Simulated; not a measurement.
# C2Cl4, a composed functional: a self-consistent calculation at fixed positions

Program: an electronic-structure code (development build), plane waves with its own PAW datasets. The cell is a known structure type with other elements put in, at an estimated volume. It was generated, and needn't be a real material.

## Input

Lengths are in Å, energies in eV and positions fractional. Keys for the starting density, mixing and convergence are left out.

```yaml
crystal:
  lattice:
    - [3.717614, 0.0, 0.0]
    - [0.839284, 5.80987, 0.0]
    - [1.702811, 0.748273, 5.832462]
  atoms:
    - { symbol: C, position: [0.607, 0.1395, 0.9628] }
    - { symbol: C, position: [0.393, 0.8605, 0.0372] }
    - { symbol: Cl, position: [0.44239, 0.22834, 0.66245] }
    - { symbol: Cl, position: [0.55761, 0.77166, 0.33755] }
    - { symbol: Cl, position: [0.18239, 0.3085, 0.19424] }
    - { symbol: Cl, position: [0.81761, 0.6915, 0.80576] }
kpoints:
  mp_grid: { grid: [5, 3, 3], shift: [0.0, 0.0, 0.5] }
magnetization:
  spin_polarized: false
scf:
  occupations: { method: fermi_dirac }
  lower_state_search: "off"
hamiltonian:
  pseudopotentials: { kind: paw }
  xc: { exchange: r2scan, correlation: pbe }
basis:
  ecutwfc: 500
```

## Result

- Free energy: -4830.9265 eV per cell, -805.1544 eV per atom (its zero depends on the PAW datasets)
- Energy extrapolated to zero smearing: -4830.8794 eV per cell
- Valence electrons: 36
- k-points at the start of the run: 23
- Spin: not polarised

Electrons near each atom are the smooth valence density's integral over a sphere (radii in Å: C 1.06, Cl 1.28). The spheres may overlap, only waves up to 11 Å⁻¹ are summed, and the values aren't ionic charges.

| Atom | Electrons |
|---|---|
| C 1 | 3.17 |
| C 2 | 3.17 |
| Cl 3 | 6.09 |
| Cl 4 | 6.09 |
| Cl 5 | 6.09 |
| Cl 6 | 6.09 |

Long-wave Fourier components of the smooth valence density, as its integral over the cell times exp(-iG·r), in electrons:

| h k l | d, Å | Re | Im |
|---|---|---|---|
| 0 0 1 | 5.832 | 4.31 | 0.00 |
| 0 1 0 | 5.763 | 1.64 | 0.00 |
| 0 1 1 | 4.388 | 2.26 | 0.00 |
| 0 1 -1 | 3.861 | 0.78 | 0.00 |
| 1 0 0 | 3.552 | -8.15 | 0.00 |
| 1 0 1 | 3.462 | -3.60 | 0.00 |
| 1 1 1 | 3.230 | -7.93 | 0.00 |
| 1 1 0 | 3.174 | -10.9 | 0.00 |
| 0 0 2 | 2.916 | -4.50 | 0.00 |
| 1 -1 0 | 2.893 | 2.24 | 0.00 |
| 0 2 0 | 2.881 | -11.4 | 0.00 |
| 1 -1 1 | 2.760 | 6.40 | 0.00 |
| 0 1 2 | 2.747 | -4.28 | 0.00 |
| 1 0 -1 | 2.733 | 4.96 | 0.00 |

This state isn't known to be the ground state.
